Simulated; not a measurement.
# O6W2, r2SCAN: a self-consistent calculation at fixed positions

Program: an electronic-structure code (development build), plane waves with its own PAW datasets. The cell is strained, with displaced atoms. It was generated, and needn't be a real material.

## Input

Lengths are in Å, energies in eV and positions fractional. Keys for the starting density, mixing and convergence are left out.

```yaml
crystal:
  lattice:
    - [5.65523022, -0.0547953, -0.07256634]
    - [-0.0547953, 5.51158146, 0.0610867]
    - [-0.04889546, 0.04116043, 3.68412866]
  atoms:
    - { symbol: O, position: [0.24694545, 0.25756268, 0.518189] }
    - { symbol: O, position: [0.74347857, 0.73582609, 0.49907599] }
    - { symbol: W, position: [0.25310685, 0.25899095, 0.92279222] }
    - { symbol: W, position: [0.73831794, 0.75850023, 0.09606495] }
    - { symbol: O, position: [0.99583533, 0.99921997, 0.00574501] }
    - { symbol: O, position: [0.49609827, 0.9995499, 0.01562212] }
    - { symbol: O, position: [0.50993619, 0.49790435, 0.99317089] }
    - { symbol: O, position: [0.98940877, 0.53000421, 0.01556112] }
kpoints:
  mp_grid: { grid: [3, 3, 5], shift: [0.5, 0.5, 0.0] }
magnetization:
  spin_polarized: false
scf:
  occupations: { method: methfessel_paxton, width: 0.0771 }
  lower_state_search: "off"
hamiltonian:
  pseudopotentials: { kind: paw }
  xc: r2scan
basis:
  ecutwfc: 500
```

## Result

- Free energy: -24203.0963 eV per cell, -3025.3870 eV per atom (its zero depends on the PAW datasets)
- Energy extrapolated to zero smearing: -24203.0963 eV per cell
- Valence electrons: 64
- k-points at the start of the run: 23
- Spin: not polarised

Electrons near each atom are the smooth valence density's integral over a sphere (radii in Å: O 0.95, W 1.40). The spheres may overlap, only waves up to 11 Å⁻¹ are summed, and the values aren't ionic charges.

| Atom | Electrons |
|---|---|
| O 1 | 6.29 |
| O 2 | 6.32 |
| W 3 | 14.04 |
| W 4 | 14.46 |
| O 5 | 5.72 |
| O 6 | 5.75 |
| O 7 | 5.78 |
| O 8 | 5.69 |

Long-wave Fourier components of the smooth valence density, as the integral over the cell of the density times exp(-iG·r), in electrons:

| h k l | d, Å | Re | Im |
|---|---|---|---|
| 1 0 0 | 5.653 | -1.08 | 0.75 |
| 0 1 0 | 5.510 | -0.70 | 1.05 |
| 1 -1 0 | 3.984 | 28.2 | -0.16 |
| 1 1 0 | 3.908 | -27.7 | 0.38 |
| 0 0 1 | 3.683 | 24.8 | -1.29 |
| 1 0 -1 | 3.123 | -8.74 | 0.21 |
| 0 1 1 | 3.093 | 8.93 | -0.45 |
| 1 0 1 | 3.050 | 7.61 | -0.02 |
| 0 1 -1 | 3.031 | -7.47 | 1.13 |
| 2 0 0 | 2.826 | -4.52 | -0.73 |
| 0 2 0 | 2.755 | -4.51 | -0.33 |
| 1 -1 -1 | 2.751 | 2.45 | -1.27 |
| 1 1 -1 | 2.683 | -2.05 | 0.02 |
| 1 1 1 | 2.677 | -2.58 | 2.09 |

This state isn't known to be the ground state.
